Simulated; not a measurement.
# Ge2La2S2, PBE: a self-consistent calculation at fixed positions

Program: an electronic-structure code (development build), plane waves with its own PAW datasets. The cell is a known structure type with other elements put in, at an estimated volume. It was generated, and needn't be a real material.

## Input

Lengths are in Å, energies in eV and positions fractional. Keys for the starting density, mixing and convergence are left out.

```yaml
crystal:
  lattice:
    - [0.0, 4.006741, 0.0]
    - [4.006741, 0.0, 0.0]
    - [2.003371, 2.003371, -8.712484]
  atoms:
    - { symbol: Ge, position: [0.5, 0.0, 0.0] }
    - { symbol: Ge, position: [0.0, 0.5, 0.0] }
    - { symbol: La, position: [0.1394, 0.1394, 0.7212] }
    - { symbol: La, position: [0.8606, 0.8606, 0.2788] }
    - { symbol: S, position: [0.3113, 0.3113, 0.3774] }
    - { symbol: S, position: [0.6887, 0.6887, 0.6226] }
kpoints:
  mp_grid: { grid: [5, 5, 2], shift: [0.5, 0.5, 0.0] }
magnetization:
  spin_polarized: false
scf:
  occupations: { method: fermi_dirac, width: 0.0607 }
  lower_state_search: "off"
hamiltonian:
  pseudopotentials: { kind: paw }
  xc: pbe
basis:
  ecutwfc: 420
```

## Result

- Free energy: -22902.0893 eV per cell, -3817.0149 eV per atom (its zero depends on the PAW datasets)
- Energy extrapolated to zero smearing: -22902.0604 eV per cell
- Valence electrons: 62
- k-points at the start of the run: 18
- Spin: not polarised

Electrons near each atom are the smooth valence density's integral over a sphere (radii in Å: Ge 1.40, La 1.40, S 1.32). The spheres may overlap, only waves up to 11 Å⁻¹ are summed, and the values aren't ionic charges.

| Atom | Electrons |
|---|---|
| Ge 1 | 12.77 |
| Ge 2 | 12.77 |
| La 3 | 8.23 |
| La 4 | 8.23 |
| S 5 | 5.34 |
| S 6 | 5.34 |

Long-wave Fourier components of the smooth valence density, as its integral over the cell times exp(-iG·r), in electrons:

| h k l | d, Å | Re | Im |
|---|---|---|---|
| 0 0 1 | 8.713 | 15.2 | 0.00 |
| 0 0 2 | 4.356 | 11.0 | 0.00 |
| 0 1 0 | 3.905 | 4.57 | 0.00 |
| 0 1 1 | 3.905 | 4.57 | 0.00 |
| 1 0 0 | 3.905 | 4.57 | 0.00 |
| 1 0 1 | 3.905 | 4.57 | 0.00 |
| 0 1 2 | 3.298 | -2.34 | 0.00 |
| 0 1 -1 | 3.298 | -2.35 | 0.00 |
| 1 0 2 | 3.298 | -2.34 | 0.00 |
| 1 0 -1 | 3.298 | -2.35 | 0.00 |
| 0 0 3 | 2.904 | 26.0 | 0.00 |
| 1 1 1 | 2.833 | -6.65 | 0.00 |
| 1 -1 0 | 2.833 | -6.64 | 0.00 |
| 1 1 0 | 2.694 | -22.4 | 0.00 |

This state isn't known to be the ground state.
